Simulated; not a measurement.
# Bi2O4Br, r2SCAN: a self-consistent calculation at fixed positions

Program: an electronic-structure code (development build), plane waves with its own PAW datasets. The cell is a crystal's, with a point defect. It was generated, and needn't be a real material.

## Input

Lengths are in Å, energies in eV and positions fractional. Keys for the starting density, mixing and convergence are left out.

```yaml
crystal:
  lattice:
    - [4.07214, -0.032816, -0.017116]
    - [-0.032816, 3.753512, -0.131596]
    - [-0.04054, -0.311687, 9.356907]
  atoms:
    - { symbol: Bi, position: [0.540974, 0.505093, 0.750234] }
    - { symbol: Bi, position: [0.418028, 0.421266, 0.287056] }
    - { symbol: O, position: [0.457568, 0.088456, 0.830775] }
    - { symbol: O, position: [0.000145, 0.49014, 0.856287] }
    - { symbol: O, position: [0.468194, 0.015788, 0.159736] }
    - { symbol: O, position: [0.012342, 0.529577, 0.187411] }
    - { symbol: Br, position: [0.980008, 0.979118, 0.50305] }
kpoints:
  mp_grid: { grid: [5, 5, 2], shift: [0.0, 0.5, 0.5] }
magnetization:
  spin_polarized: false
scf:
  occupations: { method: fermi_dirac }
  lower_state_search: "off"
hamiltonian:
  pseudopotentials: { kind: paw }
  xc: r2scan
basis:
  ecutwfc: 500
```

## Result

- Free energy: -29878.4246 eV per cell, -4268.3464 eV per atom (its zero depends on the PAW datasets)
- Energy extrapolated to zero smearing: -29878.2911 eV per cell
- Valence electrons: 61
- k-points at the start of the run: 25
- Spin: not polarised

Electrons near each atom are the smooth valence density's integral over a sphere (radii in Å: Bi 1.40, O 0.95, Br 1.40). The spheres may overlap, only waves up to 11 Å⁻¹ are summed, and the values aren't ionic charges.

| Atom | Electrons |
|---|---|
| Bi 1 | 13.12 |
| Bi 2 | 13.11 |
| O 3 | 5.72 |
| O 4 | 5.44 |
| O 5 | 5.57 |
| O 6 | 5.51 |
| Br 7 | 6.05 |

Long-wave Fourier components of the smooth valence density, as its integral over the cell times exp(-iG·r), in electrons:

| h k l | d, Å | Re | Im |
|---|---|---|---|
| 0 0 1 | 9.340 | 2.44 | -0.17 |
| 0 0 2 | 4.670 | -25.8 | 5.83 |
| 1 0 0 | 4.072 | -13.7 | -4.59 |
| 0 1 0 | 3.747 | -14.4 | -6.13 |
| 1 0 -1 | 3.745 | 5.04 | 1.08 |
| 1 0 1 | 3.720 | -8.75 | -2.55 |
| 0 1 -1 | 3.562 | -0.31 | 0.13 |
| 0 1 1 | 3.398 | -3.16 | -1.88 |
| 0 0 3 | 3.113 | -15.0 | 0.92 |
| 1 0 -2 | 3.083 | 15.2 | 4.91 |
| 1 0 2 | 3.055 | 18.5 | 1.30 |
| 0 1 -2 | 3.025 | 13.0 | 9.56 |
| 0 1 2 | 2.829 | 19.8 | -0.95 |
| 1 -1 0 | 2.781 | 1.39 | -6.00 |

This state isn't known to be the ground state.
